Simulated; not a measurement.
# Sr2In2S4O2, a composed functional: a self-consistent calculation at fixed positions

Program: an electronic-structure code (development build), plane waves with its own PAW datasets. The cell is a known structure type with other elements put in, at an estimated volume, with no exact symmetry. It was generated, and needn't be a real material.

## Input

Lengths are in Å, energies in eV and positions fractional. Keys for the starting density, mixing and convergence are left out.

```yaml
crystal:
  lattice:
    - [4.22876098, -0.00898264, 0.01735758]
    - [-0.00898569, 4.05904037, -0.02938178]
    - [0.0553517, -0.09366236, 13.64632692]
  atoms:
    - { symbol: Sr, position: [0.272137, 0.263872, 0.100766] }
    - { symbol: Sr, position: [0.711939, 0.754083, 0.917383] }
    - { symbol: In, position: [0.202187, 0.278949, 0.598232] }
    - { symbol: In, position: [0.796244, 0.75314, 0.384446] }
    - { symbol: S, position: [0.194689, 0.224857, 0.397552] }
    - { symbol: S, position: [0.721134, 0.809746, 0.587265] }
    - { symbol: S, position: [0.312352, 0.274315, 0.79516] }
    - { symbol: S, position: [0.704431, 0.798357, 0.197784] }
    - { symbol: O, position: [0.701075, 0.221635, 0.992383] }
    - { symbol: O, position: [0.280442, 0.767048, 0.989667] }
kpoints:
  mp_grid: { grid: [4, 5, 2], shift: [0.0, 0.5, 0.5] }
magnetization:
  spin_polarized: false
scf:
  occupations: { method: fermi_dirac }
  lower_state_search: "off"
hamiltonian:
  pseudopotentials: { kind: paw }
  xc: { exchange: { slater: 0.17, pbe: 0.83 }, correlation: lyp }
basis:
  ecutwfc: 420
```

## Result

- Free energy: -22873.8541 eV per cell, -2287.3854 eV per atom (its zero depends on the PAW datasets)
- Energy extrapolated to zero smearing: -22873.7157 eV per cell
- Valence electrons: 82
- k-points at the start of the run: 20
- Spin: not polarised

Electrons near each atom are the smooth valence density's integral over a sphere (radii in Å: Sr 1.40, In 1.40, S 1.32, O 0.95). The spheres may overlap, only waves up to 11 Å⁻¹ are summed, and the values aren't ionic charges.

| Atom | Electrons |
|---|---|
| Sr 1 | 8.09 |
| Sr 2 | 8.42 |
| In 3 | 11.21 |
| In 4 | 11.31 |
| S 5 | 5.23 |
| S 6 | 5.16 |
| S 7 | 5.00 |
| S 8 | 5.17 |
| O 9 | 5.55 |
| O 10 | 5.55 |

Long-wave Fourier components of the smooth valence density, as its integral over the cell times exp(-iG·r), in electrons:

| h k l | d, Å | Re | Im |
|---|---|---|---|
| 0 0 1 | 13.645 | 2.21 | -1.67 |
| 0 0 2 | 6.822 | 18.5 | 1.11 |
| 0 0 3 | 4.548 | 11.9 | 3.46 |
| 1 0 0 | 4.229 | -1.53 | 0.23 |
| 0 1 0 | 4.059 | 2.22 | -0.02 |
| 1 0 1 | 4.048 | -2.78 | -1.43 |
| 1 0 -1 | 4.030 | -17.2 | 2.65 |
| 0 1 -1 | 3.905 | -6.46 | 2.98 |
| 0 1 1 | 3.875 | 8.28 | -0.74 |
| 1 0 2 | 3.607 | -16.4 | 0.92 |
| 1 0 -2 | 3.581 | 15.8 | -1.05 |
| 0 1 -2 | 3.510 | 18.1 | -0.75 |
| 0 1 2 | 3.467 | -15.6 | 1.03 |
| 0 0 4 | 3.411 | -14.3 | 0.06 |

This state isn't known to be the ground state.
